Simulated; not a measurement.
# O3LaV, PBE +U: a self-consistent calculation at fixed positions

Program: an electronic-structure code (development build), plane waves with its own PAW datasets. The cell is strained, with displaced atoms. It was generated, and needn't be a real material.

## Input

Lengths are in Å, energies in eV and positions fractional. Keys for the starting density, mixing and convergence are left out.

```yaml
crystal:
  lattice:
    - [3.831172, -0.01977, -0.045742]
    - [-0.01977, 3.798114, 0.013223]
    - [-0.045742, 0.013223, 3.877506]
  atoms:
    - { symbol: O, position: [0.497598, 0.507402, 0.950737] }
    - { symbol: O, position: [0.997523, 0.501069, 0.526834] }
    - { symbol: O, position: [0.470679, 0.05369, 0.499425] }
    - { symbol: La, position: [0.97064, 0.990703, 0.001797] }
    - { symbol: V, position: [0.473227, 0.525792, 0.505119] }
kpoints:
  mp_grid: { grid: [5, 5, 5], shift: [0.0, 0.5, 0.5] }
magnetization:
  spin_polarized: true
scf:
  occupations: { method: gaussian, width: 0.1119 }
hamiltonian:
  pseudopotentials: { kind: paw }
  xc: pbe
  hubbard:
    projectors: atomic
    sites: [{ species: V, l: d, u_eff: 3.78 }]
    double_counting: amf
basis:
  ecutwfc: 420
```

## Result

- Free energy: -10871.0766 eV per cell, -2174.2153 eV per atom (its zero depends on the PAW datasets)
- Energy extrapolated to zero smearing: -10871.0735 eV per cell
- Valence electrons: 42
- k-points at the start of the run: 63
- Spin: collinear, with every site's spin moment under 0.01 μB

Electrons near each atom are the smooth valence density's integral over a sphere (radii in Å: O 0.95, La 1.40, V 1.40). The spheres may overlap, only waves up to 11 Å⁻¹ are summed, and the values aren't ionic charges.

| Atom | Electrons |
|---|---|
| O 1 | 5.82 |
| O 2 | 5.79 |
| O 3 | 5.81 |
| La 4 | 8.19 |
| V 5 | 14.15 |

Eigenvalues of the Hubbard occupation matrices (spin up; spin down):

- V 5 3d: 0.22 0.33 0.44 0.45 0.90; 0.22 0.32 0.44 0.45 0.91

Long-wave Fourier components of the smooth valence density, as the integral over the cell of the density times exp(-iG·r), in electrons:

| h k l | d, Å | Re | Im |
|---|---|---|---|
| 0 0 1 | 3.877 | -9.23 | 2.65 |
| 1 0 0 | 3.830 | -8.88 | -1.48 |
| 0 1 0 | 3.798 | -9.24 | 0.48 |
| 1 0 -1 | 2.757 | 6.91 | 3.45 |
| 0 1 1 | 2.722 | 7.05 | -1.80 |
| 1 -1 0 | 2.711 | 6.94 | 0.98 |
| 0 1 -1 | 2.704 | 7.19 | 2.80 |
| 1 0 1 | 2.693 | 6.90 | 1.71 |
| 1 1 0 | 2.683 | 6.70 | 1.30 |
| 1 -1 -1 | 2.244 | 6.00 | -0.47 |
| 1 1 -1 | 2.219 | 5.72 | -0.86 |
| 1 -1 1 | 2.199 | 5.48 | 0.83 |
| 1 1 1 | 2.194 | 5.63 | 0.50 |
| 0 0 2 | 1.938 | 14.8 | 0.40 |

A later search on this cell and these settings reached a state 4.0 meV per atom lower, so the state above isn't the ground state.
